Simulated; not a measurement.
# NaBeH3KO3Ta, RPBE: a self-consistent calculation at fixed positions

Program: an electronic-structure code (development build), plane waves with its own PAW datasets. The cell is a stack of two films. It was generated, and needn't be a real material.

## Input

Lengths are in Å, energies in eV and positions fractional. Keys for the starting density, mixing and convergence are left out.

```yaml
crystal:
  lattice:
    - [3.645844, -0.009349, -0.017377]
    - [-0.009349, 3.59256, 0.038488]
    - [-0.039191, 0.086804, 8.280374]
  atoms:
    - { symbol: Na, position: [0.122709, 0.414503, 0.270509] }
    - { symbol: Be, position: [0.593023, 0.924841, 0.091073] }
    - { symbol: H, position: [0.617191, 0.363503, 0.082114] }
    - { symbol: H, position: [0.598857, 0.866398, 0.259606] }
    - { symbol: H, position: [0.107442, 0.877616, 0.089374] }
    - { symbol: K, position: [0.975336, 0.932343, 0.810533] }
    - { symbol: O, position: [0.492843, 0.899107, 0.532086] }
    - { symbol: O, position: [0.513104, 0.430403, 0.830167] }
    - { symbol: O, position: [0.944556, 0.372112, 0.520798] }
    - { symbol: Ta, position: [0.504417, 0.413305, 0.516158] }
kpoints:
  mp_grid: { grid: [5, 5, 2], shift: [0.0, 0.5, 0.0] }
magnetization:
  spin_polarized: false
scf:
  occupations: { method: fermi_dirac }
  lower_state_search: "off"
hamiltonian:
  pseudopotentials: { kind: paw }
  xc: rpbe
basis:
  ecutwfc: 420
```

## Result

- Free energy: -14820.8849 eV per cell, -1482.0885 eV per atom (its zero depends on the PAW datasets)
- Energy extrapolated to zero smearing: -14820.8727 eV per cell
- Valence electrons: 54
- k-points at the start of the run: 26
- Spin: not polarised

Electrons near each atom are the smooth valence density's integral over a sphere (radii in Å: Na 1.40, Be 1.31, H 0.66, K 1.40, O 0.95, Ta 1.40). The spheres may overlap, only waves up to 11 Å⁻¹ are summed, and the values aren't ionic charges.

| Atom | Electrons |
|---|---|
| Na 1 | 8.55 |
| Be 2 | 1.89 |
| H 3 | 0.65 |
| H 4 | 0.71 |
| H 5 | 0.66 |
| K 6 | 8.02 |
| O 7 | 6.04 |
| O 8 | 5.46 |
| O 9 | 6.15 |
| Ta 10 | 13.28 |

Long-wave Fourier components of the smooth valence density, as its integral over the cell times exp(-iG·r), in electrons:

| h k l | d, Å | Re | Im |
|---|---|---|---|
| 0 0 1 | 8.279 | -15.1 | 4.60 |
| 0 0 2 | 4.139 | 3.82 | 3.26 |
| 1 0 0 | 3.646 | -3.48 | -0.97 |
| 0 1 0 | 3.592 | -10.0 | -7.05 |
| 1 0 -1 | 3.348 | 11.6 | 3.90 |
| 1 0 1 | 3.325 | 0.81 | -4.46 |
| 0 1 1 | 3.321 | 3.83 | 10.3 |
| 0 1 -1 | 3.270 | 9.34 | -0.85 |
| 0 0 3 | 2.760 | -19.6 | 8.48 |
| 1 0 -2 | 2.749 | -11.6 | 1.81 |
| 0 1 2 | 2.742 | -0.04 | -3.14 |
| 1 0 2 | 2.723 | -9.86 | 7.40 |
| 0 1 -2 | 2.685 | -1.29 | 0.24 |
| 1 -1 0 | 2.565 | 3.25 | 3.53 |

This state isn't known to be the ground state.
